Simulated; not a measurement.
# V2F4, HSE06: a self-consistent calculation at fixed positions

Program: an electronic-structure code (development build), plane waves with its own PAW datasets. The cell is a known structure type with other elements put in, at an estimated volume. It was generated, and needn't be a real material.

## Input

Lengths are in Å, energies in eV and positions fractional. Keys for the starting density, mixing and convergence are left out.

```yaml
crystal:
  lattice:
    - [3.03065014, 0.0, 0.0]
    - [0.0, 2.65679004, 0.0]
    - [0.0, 0.0, 8.74990796]
  atoms:
    - { symbol: V, position: [0.0, 0.5, 0.0] }
    - { symbol: V, position: [0.5, 0.0, 0.5] }
    - { symbol: F, position: [0.173, 0.0, 0.132] }
    - { symbol: F, position: [0.327, 0.5, 0.632] }
    - { symbol: F, position: [0.673, 0.5, 0.368] }
    - { symbol: F, position: [0.827, 0.0, 0.868] }
kpoints:
  mp_grid: { grid: [4, 5, 1], shift: [0, 0, 0] }
magnetization:
  spin_polarized: false
scf:
  occupations: { method: fermi_dirac, width: 0.0201 }
hamiltonian:
  pseudopotentials: { kind: paw }
  xc: hse06
basis:
  ecutwfc: 420
```

## Result

The hybrid ran on the mesh above. Its free energy and density were then corrected to a 6×7×2 mesh, by adding the change that a PBE run showed between the two meshes.

- Free energy: -9053.9546 eV per cell, -1508.9924 eV per atom (its zero depends on the PAW datasets)
- Valence electrons: 54
- k-points at the start of the run: 9
- Spin: not polarised

Electrons near each atom are the smooth valence density's integral over a sphere (radii in Å: V 1.40, F 0.96). The spheres may overlap, only waves up to 11 Å⁻¹ are summed, and the values aren't ionic charges.

| Atom | Electrons |
|---|---|
| V 1 | 13.48 |
| V 2 | 13.48 |
| F 3 | 6.86 |
| F 4 | 6.86 |
| F 5 | 6.86 |
| F 6 | 6.86 |

Long-wave Fourier components of the smooth valence density, as its integral over the cell times exp(-iG·r), in electrons:

| h k l | d, Å | Re | Im |
|---|---|---|---|
| 0 0 2 | 4.375 | 18.1 | 0.00 |
| 1 0 1 | 2.864 | 22.6 | 0.00 |
| 1 0 -1 | 2.864 | 22.6 | 0.00 |
| 0 1 1 | 2.542 | -1.25 | 0.00 |
| 0 1 -1 | 2.542 | -1.25 | 0.00 |
| 1 0 2 | 2.491 | -17.5 | 0.00 |
| 1 0 -2 | 2.491 | 17.5 | 0.00 |
| 0 0 4 | 2.188 | -4.17 | 0.00 |
| 1 0 3 | 2.102 | 5.96 | 0.00 |
| 1 0 -3 | 2.102 | 5.96 | 0.00 |
| 1 1 0 | 1.998 | -3.83 | 0.00 |
| 1 -1 0 | 1.998 | -3.83 | 0.00 |
| 0 1 3 | 1.964 | -23.9 | 0.00 |
| 0 1 -3 | 1.964 | -23.9 | 0.00 |

This state isn't known to be the ground state.
